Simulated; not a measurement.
# CuO2Ca2Cl2, a composed functional: a self-consistent calculation at fixed positions

Program: an electronic-structure code (development build), plane waves with its own PAW datasets. The cell is strained, with displaced atoms. It was generated, and needn't be a real material.

## Input

Lengths are in Å, energies in eV and positions fractional. Keys for the starting density, mixing and convergence are left out.

```yaml
crystal:
  lattice:
    - [-0.039947, 3.909663, -0.04382]
    - [3.946551, -0.039947, -0.00133]
    - [1.955879, 2.019726, -7.801163]
  atoms:
    - { symbol: Cu, position: [0.046566, 0.031325, 0.985046] }
    - { symbol: O, position: [0.471455, 0.03793, 0.014612] }
    - { symbol: O, position: [0.97633, 0.460011, 0.022105] }
    - { symbol: Ca, position: [0.420393, 0.401363, 0.237383] }
    - { symbol: Ca, position: [0.617719, 0.585006, 0.775835] }
    - { symbol: Cl, position: [0.195958, 0.194283, 0.658537] }
    - { symbol: Cl, position: [0.856045, 0.777523, 0.344195] }
kpoints:
  mp_grid: { grid: [5, 5, 3], shift: [0.0, 0.5, 0.5] }
magnetization:
  spin_polarized: false
scf:
  occupations: { method: methfessel_paxton, width: 0.2009 }
  lower_state_search: "off"
hamiltonian:
  pseudopotentials: { kind: paw }
  xc:
    exchange: { pbe: { weight: 1.0, kappa: 0.875, mu: 0.1709 } }
    correlation: { pbe: { weight: 1.0, beta: 0.0618 } }
basis:
  ecutwfc: 420
```

## Result

- Free energy: -13491.5610 eV per cell, -1927.3659 eV per atom (its zero depends on the PAW datasets)
- Energy extrapolated to zero smearing: -13491.5621 eV per cell
- Valence electrons: 65
- k-points at the start of the run: 38
- Spin: not polarised

Electrons near each atom are the smooth valence density's integral over a sphere (radii in Å: Cu 1.40, O 0.95, Ca 1.40, Cl 1.28). The spheres may overlap, only waves up to 11 Å⁻¹ are summed, and the values aren't ionic charges.

| Atom | Electrons |
|---|---|
| Cu 1 | 19.51 |
| O 2 | 5.66 |
| O 3 | 5.62 |
| Ca 4 | 8.40 |
| Ca 5 | 8.37 |
| Cl 6 | 6.27 |
| Cl 7 | 6.27 |

Long-wave Fourier components of the smooth valence density, as its integral over the cell times exp(-iG·r), in electrons:

| h k l | d, Å | Re | Im |
|---|---|---|---|
| 0 0 1 | 7.777 | 24.8 | 0.26 |
| 0 0 2 | 3.889 | 9.06 | 1.81 |
| 0 1 1 | 3.826 | 13.1 | -3.37 |
| 0 1 0 | 3.824 | 6.69 | -5.85 |
| 1 0 1 | 3.811 | 10.9 | -2.83 |
| 1 0 0 | 3.771 | 8.78 | -4.13 |
| 1 0 2 | 3.155 | 14.6 | -2.24 |
| 0 1 2 | 3.142 | 14.8 | -2.71 |
| 0 1 -1 | 3.139 | 12.3 | -7.00 |
| 1 0 -1 | 3.088 | 11.7 | -4.78 |
| 1 -1 0 | 2.805 | 22.2 | -5.95 |
| 1 1 1 | 2.749 | 20.5 | -7.49 |
| 1 -1 1 | 2.652 | 3.25 | 0.37 |
| 1 -1 -1 | 2.626 | 4.61 | -4.38 |

This state isn't known to be the ground state.
